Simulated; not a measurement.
# Cs2Cr2Br6, PBE: a self-consistent calculation at fixed positions

Program: an electronic-structure code (development build), plane waves with its own PAW datasets. The cell is a known structure type with other elements put in, then strained and with its atoms displaced. It was generated, and needn't be a real material.

## Input

Lengths are in Å, energies in eV and positions fractional. Keys for the starting density, mixing and convergence are left out.

```yaml
crystal:
  lattice:
    - [3.733146, 6.366101, 0.008651]
    - [-3.708667, 6.351968, 0.003912]
    - [0.004065, 0.006221, 6.326162]
  atoms:
    - { symbol: Cs, position: [0.323633, 0.337296, 0.745959] }
    - { symbol: Cs, position: [0.668649, 0.662377, 0.253211] }
    - { symbol: Cr, position: [0.003276, 0.999008, 0.008036] }
    - { symbol: Cr, position: [0.996316, 0.003648, 0.502302] }
    - { symbol: Br, position: [0.147906, 0.681892, 0.27531] }
    - { symbol: Br, position: [0.306739, 0.847587, 0.774408] }
    - { symbol: Br, position: [0.150534, 0.163647, 0.270723] }
    - { symbol: Br, position: [0.853627, 0.307559, 0.781596] }
    - { symbol: Br, position: [0.695386, 0.155851, 0.272836] }
    - { symbol: Br, position: [0.833479, 0.839837, 0.783216] }
kpoints:
  mp_grid: { grid: [3, 3, 3], shift: [0.0, 0.0, 0.0] }
magnetization:
  spin_polarized: false
scf:
  occupations: { method: fermi_dirac }
  lower_state_search: "off"
hamiltonian:
  pseudopotentials: { kind: paw }
  xc: pbe
basis:
  ecutwfc: 420
```

## Result

- Free energy: -34804.4077 eV per cell, -3480.4408 eV per atom (its zero depends on the PAW datasets)
- Energy extrapolated to zero smearing: -34804.1810 eV per cell
- Valence electrons: 88
- k-points at the start of the run: 14
- Spin: not polarised

Electrons near each atom are the smooth valence density's integral over a sphere (radii in Å: Cs 1.40, Cr 1.40, Br 1.40). The spheres may overlap, only waves up to 11 Å⁻¹ are summed, and the values aren't ionic charges.

| Atom | Electrons |
|---|---|
| Cs 1 | 6.69 |
| Cs 2 | 6.69 |
| Cr 3 | 13.31 |
| Cr 4 | 13.26 |
| Br 5 | 6.13 |
| Br 6 | 6.16 |
| Br 7 | 6.15 |
| Br 8 | 6.16 |
| Br 9 | 6.17 |
| Br 10 | 6.12 |

Long-wave Fourier components of the smooth valence density, as its integral over the cell times exp(-iG·r), in electrons:

| h k l | d, Å | Re | Im |
|---|---|---|---|
| 1 0 0 | 6.434 | 28.2 | 0.19 |
| 0 1 0 | 6.412 | 26.3 | -0.48 |
| 1 1 0 | 6.359 | 25.9 | -0.49 |
| 0 0 1 | 6.326 | 0.41 | -0.57 |
| 1 0 1 | 4.516 | 3.17 | 0.27 |
| 1 0 -1 | 4.506 | -2.51 | 1.59 |
| 0 1 -1 | 4.504 | -1.59 | 1.30 |
| 0 1 1 | 4.503 | 2.28 | 1.37 |
| 1 1 1 | 4.489 | -1.80 | -2.25 |
| 1 1 -1 | 4.480 | 1.86 | -0.47 |
| 1 -1 0 | 3.721 | 22.1 | 1.15 |
| 2 1 0 | 3.690 | 21.8 | -0.05 |
| 1 2 0 | 3.678 | 21.6 | -1.05 |
| 2 0 0 | 3.217 | 6.34 | -0.30 |

This state isn't known to be the ground state.
